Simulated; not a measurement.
# LaS2F2, a composed functional: a self-consistent calculation at fixed positions

Program: an electronic-structure code (development build), plane waves with its own PAW datasets. The cell is a crystal's, with a point defect. It was generated, and needn't be a real material.

## Input

Lengths are in Å, energies in eV and positions fractional. Keys for the starting density, mixing and convergence are left out.

```yaml
crystal:
  lattice:
    - [4.044971, 0.007957, 0.012247]
    - [0.007957, 4.015878, -0.000726]
    - [0.021212, -0.001257, 6.977802]
  atoms:
    - { symbol: La, position: [0.78742, 0.748096, 0.759128] }
    - { symbol: S, position: [0.260595, 0.252209, 0.645947] }
    - { symbol: S, position: [0.75076, 0.737096, 0.363888] }
    - { symbol: F, position: [0.756461, 0.246743, 0.999957] }
    - { symbol: F, position: [0.239266, 0.745702, 0.993929] }
kpoints:
  mp_grid: { grid: [5, 5, 3], shift: [0.5, 0.5, 0.0] }
magnetization:
  spin_polarized: false
scf:
  occupations: { method: gaussian, width: 0.0393 }
  lower_state_search: "off"
hamiltonian:
  pseudopotentials: { kind: paw }
  xc: { exchange: { rpw86: 0.54, slater: 0.46 }, correlation: vwn5 }
basis:
  ecutwfc: 420
```

## Result

- Free energy: -9667.1207 eV per cell, -1933.4241 eV per atom (its zero depends on the PAW datasets)
- Energy extrapolated to zero smearing: -9667.1143 eV per cell
- Valence electrons: 37
- k-points at the start of the run: 38
- Spin: not polarised

Electrons near each atom are the smooth valence density's integral over a sphere (radii in Å: La 1.40, S 1.32, F 0.96). The spheres may overlap, only waves up to 11 Å⁻¹ are summed, and the values aren't ionic charges.

| Atom | Electrons |
|---|---|
| La 1 | 8.15 |
| S 2 | 5.13 |
| S 3 | 4.79 |
| F 4 | 6.59 |
| F 5 | 6.60 |

Long-wave Fourier components of the smooth valence density, as its integral over the cell times exp(-iG·r), in electrons:

| h k l | d, Å | Re | Im |
|---|---|---|---|
| 0 0 1 | 6.978 | 7.70 | 9.09 |
| 1 0 0 | 4.045 | 1.83 | 5.68 |
| 0 1 0 | 4.016 | -0.47 | 5.77 |
| 1 0 1 | 3.509 | 1.02 | 1.10 |
| 1 0 -1 | 3.490 | 0.58 | -0.95 |
| 0 0 2 | 3.489 | 5.65 | 0.75 |
| 0 1 -1 | 3.481 | 0.52 | -0.02 |
| 0 1 1 | 3.480 | -0.21 | 0.15 |
| 1 1 0 | 2.856 | 2.35 | 1.23 |
| 1 -1 0 | 2.844 | -2.42 | -1.11 |
| 1 0 2 | 2.650 | -3.98 | -2.45 |
| 1 1 1 | 2.647 | 11.5 | -2.61 |
| 1 1 -1 | 2.639 | 13.5 | 3.43 |
| 1 -1 1 | 2.638 | -11.8 | 3.22 |

This state isn't known to be the ground state.
